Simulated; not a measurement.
# F5Bi, r2SCAN: a self-consistent calculation at fixed positions

Program: an electronic-structure code (development build), plane waves with its own PAW datasets. The cell is a known structure type with other elements put in, at an estimated volume, with no exact symmetry. It was generated, and needn't be a real material.

## Input

Lengths are in Å, energies in eV and positions fractional. Keys for the starting density, mixing and convergence are left out.

```yaml
crystal:
  lattice:
    - [0.01021842, -0.01509277, 4.16976184]
    - [3.26382135, -3.18367123, 2.10457586]
    - [3.31458604, 3.24465434, -2.08867401]
  atoms:
    - { symbol: F, position: [0.1154, 0.150183, 0.383179] }
    - { symbol: F, position: [0.281014, 0.617055, 0.176284] }
    - { symbol: F, position: [0.884416, 0.823094, 0.618661] }
    - { symbol: F, position: [0.751407, 0.334368, 0.822108] }
    - { symbol: Bi, position: [0.018484, 0.966783, 0.990446] }
    - { symbol: F, position: [0.484533, 0.016604, 0.014514] }
kpoints:
  mp_grid: { grid: [5, 4, 4], shift: [0.5, 0.5, 0.5] }
magnetization:
  spin_polarized: false
scf:
  occupations: { method: fermi_dirac }
  lower_state_search: "off"
hamiltonian:
  pseudopotentials: { kind: paw }
  xc: r2scan
basis:
  ecutwfc: 500
```

## Result

- Free energy: -16455.8573 eV per cell, -2742.6429 eV per atom (its zero depends on the PAW datasets)
- Energy extrapolated to zero smearing: -16455.8573 eV per cell
- Valence electrons: 50
- k-points at the start of the run: 40
- Spin: not polarised

Electrons near each atom are the smooth valence density's integral over a sphere (radii in Å: F 0.96, Bi 1.40). The spheres may overlap, only waves up to 11 Å⁻¹ are summed, and the values aren't ionic charges.

| Atom | Electrons |
|---|---|
| F 1 | 6.70 |
| F 2 | 6.82 |
| F 3 | 6.78 |
| F 4 | 6.80 |
| Bi 5 | 13.94 |
| F 6 | 6.80 |

Long-wave Fourier components of the smooth valence density, as the integral over the cell of the density times exp(-iG·r), in electrons:

| h k l | d, Å | Re | Im |
|---|---|---|---|
| 0 0 1 | 4.635 | 13.0 | 0.11 |
| 0 1 0 | 4.549 | 15.2 | 0.77 |
| 1 1 0 | 3.530 | 10.6 | 1.15 |
| 1 0 -1 | 3.514 | 11.7 | -3.71 |
| 1 1 -1 | 3.507 | 10.8 | 0.58 |
| 1 0 0 | 3.484 | 10.7 | -1.49 |
| 0 1 1 | 3.289 | 7.40 | 0.98 |
| 0 1 -1 | 3.206 | 5.05 | -0.27 |
| 1 1 1 | 2.409 | 4.32 | 1.42 |
| 1 0 -2 | 2.406 | 3.55 | -3.70 |
| 1 2 0 | 2.392 | -16.5 | -1.00 |
| 1 1 -2 | 2.388 | -16.9 | -2.26 |
| 1 0 1 | 2.378 | -16.9 | 0.53 |
| 1 -1 -1 | 2.374 | -16.0 | -0.67 |

This state isn't known to be the ground state.
